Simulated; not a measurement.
# Sb2Na2Ti2O, PBE: a self-consistent calculation at fixed positions

Program: an electronic-structure code (development build), plane waves with its own PAW datasets. The cell is strained, with displaced atoms. It was generated, and needn't be a real material.

## Input

Lengths are in Å, energies in eV and positions fractional. Keys for the starting density, mixing and convergence are left out.

```yaml
crystal:
  lattice:
    - [-0.0305, 4.009004, 0.042461]
    - [4.086907, -0.0305, -0.047948]
    - [2.123796, 1.904598, -8.193767]
  atoms:
    - { symbol: Sb, position: [0.144918, 0.128704, 0.762623] }
    - { symbol: Sb, position: [0.913911, 0.864154, 0.260412] }
    - { symbol: Na, position: [0.357402, 0.351626, 0.357323] }
    - { symbol: Na, position: [0.666346, 0.686671, 0.651021] }
    - { symbol: Ti, position: [0.485936, 0.004629, 0.018567] }
    - { symbol: Ti, position: [0.999058, 0.45514, 0.007744] }
    - { symbol: O, position: [0.474642, 0.554196, 0.997072] }
kpoints:
  mp_grid: { grid: [5, 5, 3], shift: [0.0, 0.0, 0.0] }
magnetization:
  spin_polarized: false
scf:
  occupations: { method: fermi_dirac }
  lower_state_search: "off"
hamiltonian:
  pseudopotentials: { kind: paw }
  xc: pbe
basis:
  ecutwfc: 420
```

## Result

- Free energy: -21512.7907 eV per cell, -3073.2558 eV per atom (its zero depends on the PAW datasets)
- Energy extrapolated to zero smearing: -21512.7306 eV per cell
- Valence electrons: 78
- k-points at the start of the run: 38
- Spin: not polarised

Electrons near each atom are the smooth valence density's integral over a sphere (radii in Å: Sb 1.40, Na 1.40, Ti 1.40, O 0.95). The spheres may overlap, only waves up to 11 Å⁻¹ are summed, and the values aren't ionic charges.

| Atom | Electrons |
|---|---|
| Sb 1 | 13.31 |
| Sb 2 | 13.34 |
| Na 3 | 8.39 |
| Na 4 | 8.36 |
| Ti 5 | 11.33 |
| Ti 6 | 11.28 |
| O 7 | 5.77 |

Long-wave Fourier components of the smooth valence density, as its integral over the cell times exp(-iG·r), in electrons:

| h k l | d, Å | Re | Im |
|---|---|---|---|
| 0 0 1 | 8.188 | 17.8 | -1.46 |
| 0 0 2 | 4.094 | -3.32 | 0.66 |
| 0 1 1 | 3.986 | 5.91 | -1.76 |
| 0 1 0 | 3.943 | 3.06 | 0.15 |
| 1 0 0 | 3.912 | 2.78 | -3.89 |
| 1 0 1 | 3.875 | 4.39 | -4.23 |
| 0 1 2 | 3.308 | -4.06 | -2.90 |
| 1 0 -1 | 3.263 | -3.22 | -1.10 |
| 0 1 -1 | 3.235 | -4.21 | -2.82 |
| 1 0 2 | 3.199 | -4.75 | 2.32 |
| 1 -1 0 | 2.882 | 19.8 | 0.28 |
| 1 1 1 | 2.840 | 19.5 | -8.75 |
| 1 -1 -1 | 2.746 | -14.5 | 1.20 |
| 0 0 3 | 2.729 | 28.7 | -3.93 |

This state isn't known to be the ground state.
